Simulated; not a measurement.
# SH2, PBEsol: a self-consistent calculation at fixed positions

Program: an electronic-structure code (development build), plane waves with its own PAW datasets. The system is an isolated atom, molecule or cluster in a periodic box.

## Input

Lengths are in Å, energies in eV and positions fractional. Keys for the starting density, mixing and convergence are left out.

```yaml
crystal:
  lattice:
    - [10.300776, 0.0, 0.0]
    - [0.0, 9.655909, 0.0]
    - [0.0, 0.0, 10.963293]
  atoms:
    - { symbol: S, position: [0.442412033, 0.471958418, 0.469674993] }
    - { symbol: H, position: [0.557587967, 0.508022445, 0.415676872] }
    - { symbol: H, position: [0.467242909, 0.528041582, 0.584323128] }
kpoints:
  mp_grid: { grid: [1, 1, 1], shift: [0.0, 0.0, 0.0] }
magnetization:
  spin_polarized: false
scf:
  occupations: { method: fermi_dirac }
  lower_state_search: "off"
hamiltonian:
  pseudopotentials: { kind: paw }
  xc: pbesol
basis:
  ecutwfc: 420
```

## Result

- Free energy: -916.3249 eV per cell, -305.4416 eV per atom (its zero depends on the PAW datasets)
- Energy extrapolated to zero smearing: -916.3249 eV per cell
- Valence electrons: 8
- k-points at the start of the run: 1
- Spin: not polarised

Electrons near each atom are the smooth valence density's integral over a sphere (radii in Å: S 1.32, H 0.66). The spheres may overlap, only waves up to 11 Å⁻¹ are summed, and the values aren't ionic charges.

| Atom | Electrons |
|---|---|
| S 1 | 5.54 |
| H 2 | 0.72 |
| H 3 | 0.70 |

Long-wave Fourier components of the smooth valence density, as its integral over the cell times exp(-iG·r), in electrons:

| h k l | d, Å | Re | Im |
|---|---|---|---|
| 0 0 1 | 10.963 | -7.24 | -1.11 |
| 1 0 0 | 10.301 | -7.04 | -1.92 |
| 0 1 0 | 9.656 | -7.26 | -0.80 |
| 1 0 1 | 7.507 | 6.20 | 2.70 |
| 1 0 -1 | 7.507 | 6.54 | 0.84 |
| 0 1 1 | 7.246 | 6.37 | 1.76 |
| 0 1 -1 | 7.246 | 6.75 | -0.24 |
| 1 1 0 | 7.045 | 6.13 | 2.41 |
| 1 -1 0 | 7.045 | 6.66 | 1.02 |
| 1 1 1 | 5.927 | -5.23 | -3.03 |
| 1 1 -1 | 5.927 | -5.85 | -1.46 |
| 1 -1 1 | 5.927 | -6.05 | -1.83 |
| 1 -1 -1 | 5.927 | -6.01 | -0.01 |
| 0 0 2 | 5.482 | 5.31 | 1.80 |

This state isn't known to be the ground state.
